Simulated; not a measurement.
# Sr4Fe2O12Re2, PBE +U: a self-consistent calculation at fixed positions

Program: an electronic-structure code (development build), plane waves with its own PAW datasets. The cell is a known structure type with other elements put in, at an estimated volume. It was generated, and needn't be a real material.

## Input

Lengths are in Å, energies in eV and positions fractional. Keys for the starting density, mixing and convergence are left out.

```yaml
crystal:
  lattice:
    - [0.0, 5.39971134, 0.0]
    - [5.39971134, 0.0, 0.0]
    - [5.39971234, 5.39971234, -8.3700999]
  atoms:
    - { symbol: Sr, position: [0.75, 0.25, 0.25], spin: 0.0 }
    - { symbol: Sr, position: [0.75, 0.25, 0.75], spin: 0.0 }
    - { symbol: Sr, position: [0.25, 0.75, 0.25], spin: 0.0 }
    - { symbol: Sr, position: [0.25, 0.75, 0.75], spin: 0.0 }
    - { symbol: Fe, position: [0.0, 0.0, 0.0], spin: 4.0 }
    - { symbol: Fe, position: [0.0, 0.0, 0.5], spin: -4.0 }
    - { symbol: O, position: [0.276, 0.276, 0.224], spin: 0.0 }
    - { symbol: O, position: [0.276, 0.276, 0.724], spin: 0.0 }
    - { symbol: O, position: [0.724, 0.724, 0.276], spin: 0.0 }
    - { symbol: O, position: [0.724, 0.724, 0.776], spin: 0.0 }
    - { symbol: Re, position: [0.5, 0.5, 0.0], spin: 2.0 }
    - { symbol: Re, position: [0.5, 0.5, 0.5], spin: -2.0 }
    - { symbol: O, position: [0.213, 0.289, 0.0], spin: 0.0 }
    - { symbol: O, position: [0.213, 0.289, 0.5], spin: 0.0 }
    - { symbol: O, position: [0.289, 0.787, 0.0], spin: 0.0 }
    - { symbol: O, position: [0.289, 0.787, 0.5], spin: 0.0 }
    - { symbol: O, position: [0.787, 0.711, 0.0], spin: 0.0 }
    - { symbol: O, position: [0.787, 0.711, 0.5], spin: 0.0 }
    - { symbol: O, position: [0.711, 0.213, 0.0], spin: 0.0 }
    - { symbol: O, position: [0.711, 0.213, 0.5], spin: 0.0 }
kpoints:
  mp_grid: { grid: [4, 4, 2], shift: [0.0, 0.0, 0.0] }
magnetization:
  spin_polarized: true
scf:
  occupations: { method: fermi_dirac }
hamiltonian:
  pseudopotentials: { kind: paw }
  xc: pbe
  hubbard:
    projectors: atomic
    sites:
      - { species: Fe, l: d, u_eff: 6.23 }
      - { species: Re, l: d, u_eff: 2.97 }
basis:
  ecutwfc: 420
```

## Result

- Free energy: -51683.9652 eV per cell, -2584.1983 eV per atom (its zero depends on the PAW datasets)
- Energy extrapolated to zero smearing: -51683.8825 eV per cell
- Valence electrons: 174
- k-points at the start of the run: 20 (the crystal's symmetry wasn't imposed)
- Spin: collinear
- Total spin moment of the cell: about -6.0 μB

Electrons near each atom are the smooth valence density's integral over a sphere (radii in Å: Sr 1.40, Fe 1.40, O 0.95, Re 1.40). The spheres may overlap, only waves up to 11 Å⁻¹ are summed, and the values aren't ionic charges. The spin moments are the program's own, from other spheres that don't overlap.

| Atom | Electrons | Spin moment, μB |
|---|---|---|
| Sr 1 | 8.05 | 0.01 |
| Sr 2 | 8.05 | 0.01 |
| Sr 3 | 8.05 | 0.01 |
| Sr 4 | 8.05 | 0.01 |
| Fe 5 | 16.04 | -3.30 |
| Fe 6 | 16.04 | -3.30 |
| O 7 | 5.76 | -0.01 |
| O 8 | 5.76 | -0.01 |
| O 9 | 5.76 | -0.01 |
| O 10 | 5.76 | -0.01 |
| Re 11 | 14.92 | 0.40 |
| Re 12 | 14.92 | 0.40 |
| O 13 | 5.78 | -0.01 |
| O 14 | 5.78 | -0.01 |
| O 15 | 5.77 | -0.03 |
| O 16 | 5.77 | -0.03 |
| O 17 | 5.78 | -0.01 |
| O 18 | 5.78 | -0.01 |
| O 19 | 5.77 | -0.03 |
| O 20 | 5.77 | -0.03 |

Long-wave Fourier components of the smooth valence density, as its integral over the cell times exp(-iG·r), in electrons:

| h k l | d, Å | Re | Im |
|---|---|---|---|
| 0 1 2 | 4.537 | 1.07 | 0.00 |
| 1 0 2 | 4.537 | 1.08 | 0.00 |
| 0 1 0 | 4.537 | 1.07 | 0.00 |
| 1 0 0 | 4.537 | 1.08 | 0.00 |
| 0 0 2 | 4.185 | 43.9 | 0.00 |
| 1 -1 0 | 3.818 | 39.3 | 0.00 |
| 1 1 2 | 3.818 | 39.3 | 0.00 |
| 1 1 4 | 2.821 | 35.7 | 0.00 |
| 1 -1 2 | 2.821 | 35.6 | 0.00 |
| 1 -1 -2 | 2.821 | 35.6 | 0.00 |
| 1 1 0 | 2.821 | 35.7 | 0.00 |
| 0 2 2 | 2.700 | 38.9 | 0.00 |
| 2 0 2 | 2.700 | 38.9 | 0.00 |
| 1 0 4 | 2.479 | 14.4 | 0.00 |

This state isn't known to be the ground state.
